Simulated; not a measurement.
# Ta6Se8, r2SCAN: a self-consistent calculation at fixed positions

Program: an electronic-structure code (development build), plane waves with its own PAW datasets. The cell is a known structure type with other elements put in, at an estimated volume. It was generated, and needn't be a real material.

## Input

Lengths are in Å, energies in eV and positions fractional. Keys for the starting density, mixing and convergence are left out.

```yaml
crystal:
  lattice:
    - [4.778215, 2.7587, 3.741145]
    - [-4.778215, 2.7587, 3.741145]
    - [0.0, -5.517409, 3.741145]
  atoms:
    - { symbol: Ta, position: [0.223, 0.4129, 0.5461] }
    - { symbol: Ta, position: [0.5461, 0.223, 0.4129] }
    - { symbol: Ta, position: [0.4129, 0.5461, 0.223] }
    - { symbol: Ta, position: [0.777, 0.5871, 0.4539] }
    - { symbol: Ta, position: [0.4539, 0.777, 0.5871] }
    - { symbol: Ta, position: [0.5871, 0.4539, 0.777] }
    - { symbol: Se, position: [0.3792, 0.1274, 0.7447] }
    - { symbol: Se, position: [0.7447, 0.3792, 0.1274] }
    - { symbol: Se, position: [0.1274, 0.7447, 0.3792] }
    - { symbol: Se, position: [0.6208, 0.8726, 0.2553] }
    - { symbol: Se, position: [0.2553, 0.6208, 0.8726] }
    - { symbol: Se, position: [0.8726, 0.2553, 0.6208] }
    - { symbol: Se, position: [0.2137, 0.2137, 0.2137] }
    - { symbol: Se, position: [0.7863, 0.7863, 0.7863] }
kpoints:
  mp_grid: { grid: [3, 3, 3], shift: [0.0, 0.0, 0.0] }
magnetization:
  spin_polarized: false
scf:
  occupations: { method: tetrahedron }
  lower_state_search: "off"
hamiltonian:
  pseudopotentials: { kind: paw }
  xc: r2scan
basis:
  ecutwfc: 500
```

## Result

- Free energy: -103499.3027 eV per cell, -7392.8073 eV per atom (its zero depends on the PAW datasets)
- Valence electrons: 206
- k-points at the start of the run: 6
- Spin: not polarised

Electrons near each atom are the smooth valence density's integral over a sphere (radii in Å: Ta 1.40, Se 1.40). The spheres may overlap, only waves up to 11 Å⁻¹ are summed, and the values aren't ionic charges.

| Atom | Electrons |
|---|---|
| Ta 1 | 11.64 |
| Ta 2 | 11.64 |
| Ta 3 | 11.64 |
| Ta 4 | 11.64 |
| Ta 5 | 11.64 |
| Ta 6 | 11.64 |
| Se 7 | 15.33 |
| Se 8 | 15.33 |
| Se 9 | 15.33 |
| Se 10 | 15.33 |
| Se 11 | 15.33 |
| Se 12 | 15.33 |
| Se 13 | 15.25 |
| Se 14 | 15.25 |

Long-wave Fourier components of the smooth valence density, as its integral over the cell times exp(-iG·r), in electrons:

| h k l | d, Å | Re | Im |
|---|---|---|---|
| 0 0 1 | 6.661 | -31.8 | 0.00 |
| 0 1 0 | 6.661 | -31.8 | 0.00 |
| 1 0 0 | 6.661 | -31.8 | 0.00 |
| 1 -1 0 | 4.778 | 0.66 | 0.00 |
| 0 1 -1 | 4.778 | 0.66 | 0.00 |
| 1 0 -1 | 4.778 | 0.66 | 0.00 |
| 0 1 1 | 4.645 | -4.86 | 0.00 |
| 1 0 1 | 4.645 | -4.86 | 0.00 |
| 1 1 0 | 4.645 | -4.86 | 0.00 |
| 1 -1 1 | 3.883 | 9.63 | 0.00 |
| 1 -1 -1 | 3.883 | 9.63 | 0.00 |
| 1 1 -1 | 3.883 | 9.63 | 0.00 |
| 1 1 1 | 3.741 | 3.98 | 0.00 |
| 0 0 2 | 3.330 | -38.1 | 0.00 |

This state isn't known to be the ground state.
